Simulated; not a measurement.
# MgPbSr2, PBE: a self-consistent calculation at fixed positions

Program: an electronic-structure code (development build), plane waves with its own PAW datasets. The cell is a known structure type with other elements put in, then strained and with its atoms displaced. It was generated, and needn't be a real material.

## Input

Lengths are in Å, energies in eV and positions fractional. Keys for the starting density, mixing and convergence are left out.

```yaml
crystal:
  lattice:
    - [-0.051283, 3.72011, 3.612826]
    - [3.863658, -0.138775, 3.700317]
    - [3.879994, 3.823938, -0.15511]
  atoms:
    - { symbol: Mg, position: [0.040103, 0.963013, 0.996849] }
    - { symbol: Pb, position: [0.565888, 0.474941, 0.483477] }
    - { symbol: Sr, position: [0.255084, 0.284394, 0.148402] }
    - { symbol: Sr, position: [0.704661, 0.873222, 0.69835] }
kpoints:
  mp_grid: { grid: [4, 4, 4], shift: [0.0, 0.5, 0.0] }
magnetization:
  spin_polarized: false
scf:
  occupations: { method: fermi_dirac }
  lower_state_search: "off"
hamiltonian:
  pseudopotentials: { kind: paw }
  xc: pbe
basis:
  ecutwfc: 420
```

## Result

- Free energy: -20917.5799 eV per cell, -5229.3950 eV per atom (its zero depends on the PAW datasets)
- Energy extrapolated to zero smearing: -20917.5587 eV per cell
- Valence electrons: 44
- k-points at the start of the run: 32
- Spin: not polarised

Electrons near each atom are the smooth valence density's integral over a sphere (radii in Å: Mg 1.40, Pb 1.40, Sr 1.40). The spheres may overlap, only waves up to 11 Å⁻¹ are summed, and the values aren't ionic charges.

| Atom | Electrons |
|---|---|
| Mg 1 | 9.01 |
| Pb 2 | 12.27 |
| Sr 3 | 8.20 |
| Sr 4 | 8.25 |

Long-wave Fourier components of the smooth valence density, as its integral over the cell times exp(-iG·r), in electrons:

| h k l | d, Å | Re | Im |
|---|---|---|---|
| 0 0 1 | 4.522 | -0.24 | 0.06 |
| 0 1 0 | 4.495 | 1.02 | -1.48 |
| 1 0 0 | 4.355 | -3.49 | 1.77 |
| 1 1 1 | 4.278 | -5.37 | 1.09 |
| 0 1 1 | 3.897 | 5.95 | 4.59 |
| 1 0 1 | 3.835 | 6.87 | -11.5 |
| 1 1 0 | 3.728 | 5.97 | 1.63 |
| 0 1 -1 | 2.763 | 18.0 | -4.94 |
| 1 -1 0 | 2.747 | 17.7 | -2.52 |
| 1 1 2 | 2.720 | 19.5 | 3.92 |
| 1 0 -1 | 2.719 | 19.5 | -7.79 |
| 1 2 1 | 2.670 | 19.2 | -0.90 |
| 2 1 1 | 2.591 | 19.0 | -3.26 |
| 0 1 2 | 2.357 | -2.28 | -1.90 |

This state isn't known to be the ground state.
